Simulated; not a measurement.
# BrIC2La4, Hartree-Fock: a self-consistent calculation at fixed positions

Program: an electronic-structure code (development build), plane waves with its own PAW datasets. The cell is a crystal's, with a point defect. It was generated, and needn't be a real material.

## Input

Lengths are in Å, energies in eV and positions fractional. Keys for the starting density, mixing and convergence are left out.

```yaml
crystal:
  lattice:
    - [6.199543, 3.679444, 0.168653]
    - [-1.9483, 3.47469, 0.046519]
    - [2.180371, 1.392366, 7.271368]
  atoms:
    - { symbol: Br, position: [0.484584, 0.470445, 0.011029] }
    - { symbol: I, position: [0.018899, 0.00408, 0.989652] }
    - { symbol: C, position: [0.997296, 0.51877, 0.503293] }
    - { symbol: C, position: [0.513458, 0.989121, 0.495318] }
    - { symbol: La, position: [0.27155, 0.537639, 0.683052] }
    - { symbol: La, position: [0.749738, 0.015271, 0.702944] }
    - { symbol: La, position: [0.228561, 0.993194, 0.312207] }
    - { symbol: La, position: [0.72654, 0.50119, 0.313945] }
kpoints:
  mp_grid: { grid: [2, 3, 2], shift: [0, 0, 0] }
magnetization:
  spin_polarized: false
scf:
  occupations: { method: fermi_dirac, width: 0.0674 }
hamiltonian:
  pseudopotentials: { kind: paw }
  xc: hf
basis:
  ecutwfc: 420
```

## Result

The hybrid ran on the mesh above. Its free energy and density were then corrected to a 3×5×3 mesh, by adding the change that a PBE run showed between the two meshes.

- Free energy: -35407.5110 eV per cell, -4425.9389 eV per atom (its zero depends on the PAW datasets)
- Valence electrons: 76
- k-points at the start of the run: 8
- Spin: not polarised

Electrons near each atom are the smooth valence density's integral over a sphere (radii in Å: Br 1.40, I 1.40, C 1.06, La 1.40). The spheres may overlap, only waves up to 11 Å⁻¹ are summed, and the values aren't ionic charges.

| Atom | Electrons |
|---|---|
| Br 1 | 6.27 |
| I 2 | 15.31 |
| C 3 | 3.58 |
| C 4 | 3.65 |
| La 5 | 8.16 |
| La 6 | 8.09 |
| La 7 | 8.11 |
| La 8 | 8.14 |

Long-wave Fourier components of the smooth valence density, as its integral over the cell times exp(-iG·r), in electrons:

| h k l | d, Å | Re | Im |
|---|---|---|---|
| 0 0 1 | 7.207 | 0.10 | 0.77 |
| 1 0 0 | 6.735 | 7.88 | -1.92 |
| 1 0 1 | 6.131 | 9.11 | -1.22 |
| 1 0 -1 | 4.226 | 8.88 | -2.28 |
| 0 1 0 | 3.982 | 8.27 | 0.60 |
| 1 0 2 | 3.789 | 7.43 | -0.02 |
| 0 0 2 | 3.604 | 6.48 | 1.67 |
| 2 0 1 | 3.579 | 12.6 | -0.92 |
| 0 1 1 | 3.519 | 7.98 | -0.83 |
| 0 1 -1 | 3.452 | 8.70 | -3.08 |
| 1 1 0 | 3.450 | 12.5 | -0.48 |
| 1 -1 0 | 3.405 | 9.12 | -1.29 |
| 1 1 1 | 3.391 | 1.74 | 0.62 |
| 2 0 0 | 3.368 | 1.67 | -3.70 |

This state isn't known to be the ground state.
